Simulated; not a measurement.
# O9BaTa2Bi2, PBEsol: a self-consistent calculation at fixed positions

Program: an electronic-structure code (development build), plane waves with its own PAW datasets. The cell is a known structure type with other elements put in, at an estimated volume, with no exact symmetry. It was generated, and needn't be a real material.

## Input

Lengths are in Å, energies in eV and positions fractional. Keys for the starting density, mixing and convergence are left out.

```yaml
crystal:
  lattice:
    - [0.03326282, 4.02400962, 0.02160221]
    - [4.04432791, 0.03326282, 0.0369932]
    - [1.91826369, 1.95825272, -13.25055305]
  atoms:
    - { symbol: O, position: [0.345497, 0.343444, 0.320261] }
    - { symbol: O, position: [0.663759, 0.658449, 0.679513] }
    - { symbol: Ba, position: [0.998934, 0.986222, 0.000405] }
    - { symbol: Ta, position: [0.414399, 0.414167, 0.175778] }
    - { symbol: Ta, position: [0.599505, 0.586928, 0.828682] }
    - { symbol: O, position: [0.504379, 0.510886, 0.001052] }
    - { symbol: O, position: [0.751146, 0.249368, 0.501034] }
    - { symbol: O, position: [0.245563, 0.757966, 0.499553] }
    - { symbol: O, position: [0.9213, 0.421986, 0.165924] }
    - { symbol: O, position: [0.424597, 0.926421, 0.156075] }
    - { symbol: O, position: [0.076809, 0.581435, 0.839432] }
    - { symbol: O, position: [0.595301, 0.079502, 0.842645] }
    - { symbol: Bi, position: [0.205825, 0.207369, 0.59445] }
    - { symbol: Bi, position: [0.795085, 0.80358, 0.400049] }
kpoints:
  mp_grid: { grid: [5, 5, 2], shift: [0.5, 0.0, 0.5] }
magnetization:
  spin_polarized: false
scf:
  occupations: { method: fermi_dirac, width: 0.0426 }
  lower_state_search: "off"
hamiltonian:
  pseudopotentials: { kind: paw }
  xc: pbesol
basis:
  ecutwfc: 420
```

## Result

- Free energy: -55016.6031 eV per cell, -3929.7574 eV per atom (its zero depends on the PAW datasets)
- Energy extrapolated to zero smearing: -55016.6031 eV per cell
- Valence electrons: 120
- k-points at the start of the run: 25
- Spin: not polarised

Electrons near each atom are the smooth valence density's integral over a sphere (radii in Å: O 0.95, Ba 1.40, Ta 1.40, Bi 1.40). The spheres may overlap, only waves up to 11 Å⁻¹ are summed, and the values aren't ionic charges.

| Atom | Electrons |
|---|---|
| O 1 | 5.60 |
| O 2 | 5.56 |
| Ba 3 | 7.39 |
| Ta 4 | 11.59 |
| Ta 5 | 11.55 |
| O 6 | 5.61 |
| O 7 | 5.56 |
| O 8 | 5.55 |
| O 9 | 5.72 |
| O 10 | 5.71 |
| O 11 | 5.73 |
| O 12 | 5.71 |
| Bi 13 | 12.47 |
| Bi 14 | 12.44 |

Long-wave Fourier components of the smooth valence density, as its integral over the cell times exp(-iG·r), in electrons:

| h k l | d, Å | Re | Im |
|---|---|---|---|
| 0 0 1 | 13.278 | -0.92 | -0.67 |
| 0 0 2 | 6.639 | 4.11 | 0.59 |
| 0 0 3 | 4.426 | -22.3 | 1.37 |
| 0 1 0 | 4.008 | -13.6 | 0.61 |
| 0 1 1 | 3.987 | -13.6 | 1.12 |
| 1 0 0 | 3.984 | -13.5 | 1.57 |
| 1 0 1 | 3.972 | -14.1 | 1.73 |
| 0 1 -1 | 3.703 | -3.83 | 1.43 |
| 1 0 -1 | 3.677 | -3.32 | 0.15 |
| 0 1 2 | 3.653 | -3.28 | 0.71 |
| 1 0 2 | 3.648 | -5.98 | -0.50 |
| 0 0 4 | 3.319 | -13.6 | -0.60 |
| 0 1 -2 | 3.246 | 26.7 | 0.17 |
| 1 0 -2 | 3.223 | 25.6 | -1.48 |

This state isn't known to be the ground state.
